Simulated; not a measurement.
# Ru6Bi6, a composed functional: a self-consistent calculation at fixed positions

Program: an electronic-structure code (development build), plane waves with its own PAW datasets. The cell is a known structure type with other elements put in, at an estimated volume. It was generated, and needn't be a real material.

## Input

Lengths are in Å, energies in eV and positions fractional. Keys for the starting density, mixing and convergence are left out.

```yaml
crystal:
  lattice:
    - [7.707137, 0.0, 0.0]
    - [-3.853569, 6.674579, 0.0]
    - [0.0, 0.0, 5.80163]
  atoms:
    - { symbol: Ru, position: [0.642, 0.0, 0.5] }
    - { symbol: Ru, position: [0.358, 0.358, 0.5] }
    - { symbol: Ru, position: [0.0, 0.642, 0.5] }
    - { symbol: Bi, position: [0.0, 0.0, 0.294] }
    - { symbol: Bi, position: [0.0, 0.0, 0.706] }
    - { symbol: Ru, position: [0.307, 0.0, 0.0] }
    - { symbol: Ru, position: [0.693, 0.693, 0.0] }
    - { symbol: Ru, position: [0.0, 0.307, 0.0] }
    - { symbol: Bi, position: [0.3333, 0.6667, 0.206] }
    - { symbol: Bi, position: [0.3334, 0.6667, 0.794] }
    - { symbol: Bi, position: [0.6667, 0.3333, 0.206] }
    - { symbol: Bi, position: [0.6667, 0.3334, 0.794] }
kpoints:
  mp_grid: { grid: [3, 3, 3], shift: [0.0, 0.0, 0.0] }
magnetization:
  spin_polarized: false
scf:
  occupations: { method: fermi_dirac, width: 0.0845 }
  lower_state_search: "off"
hamiltonian:
  pseudopotentials: { kind: paw }
  xc: { exchange: r2scan, correlation: pbe }
basis:
  ecutwfc: 500
```

## Result

- Free energy: -109775.6336 eV per cell, -9147.9695 eV per atom (its zero depends on the PAW datasets)
- Energy extrapolated to zero smearing: -109775.4234 eV per cell
- Valence electrons: 186
- k-points at the start of the run: 10
- Spin: not polarised

Electrons near each atom are the smooth valence density's integral over a sphere (radii in Å: Ru 1.40, Bi 1.40). The spheres may overlap, only waves up to 11 Å⁻¹ are summed, and the values aren't ionic charges.

| Atom | Electrons |
|---|---|
| Ru 1 | 14.78 |
| Ru 2 | 14.78 |
| Ru 3 | 14.78 |
| Bi 4 | 13.11 |
| Bi 5 | 13.11 |
| Ru 6 | 14.88 |
| Ru 7 | 14.88 |
| Ru 8 | 14.88 |
| Bi 9 | 13.09 |
| Bi 10 | 13.09 |
| Bi 11 | 13.09 |
| Bi 12 | 13.09 |

Long-wave Fourier components of the smooth valence density, as its integral over the cell times exp(-iG·r), in electrons:

| h k l | d, Å | Re | Im |
|---|---|---|---|
| 0 1 0 | 6.675 | 0.62 | 0.00 |
| 1 0 0 | 6.675 | 0.62 | 0.00 |
| 1 -1 0 | 6.675 | 0.61 | 0.00 |
| 0 0 1 | 5.802 | 6.70 | 0.00 |
| 0 1 1 | 4.379 | -4.78 | 0.00 |
| 0 1 -1 | 4.379 | -4.78 | 0.01 |
| 1 0 1 | 4.379 | -4.78 | 0.00 |
| 1 0 -1 | 4.379 | -4.78 | 0.01 |
| 1 -1 1 | 4.379 | -4.78 | 0.01 |
| 1 -1 -1 | 4.379 | -4.78 | -0.01 |
| 1 1 0 | 3.854 | 25.0 | -0.01 |
| 2 -1 0 | 3.854 | 25.0 | 0.00 |
| 1 -2 0 | 3.854 | 25.0 | 0.00 |
| 0 2 0 | 3.337 | 0.70 | 0.01 |

This state isn't known to be the ground state.
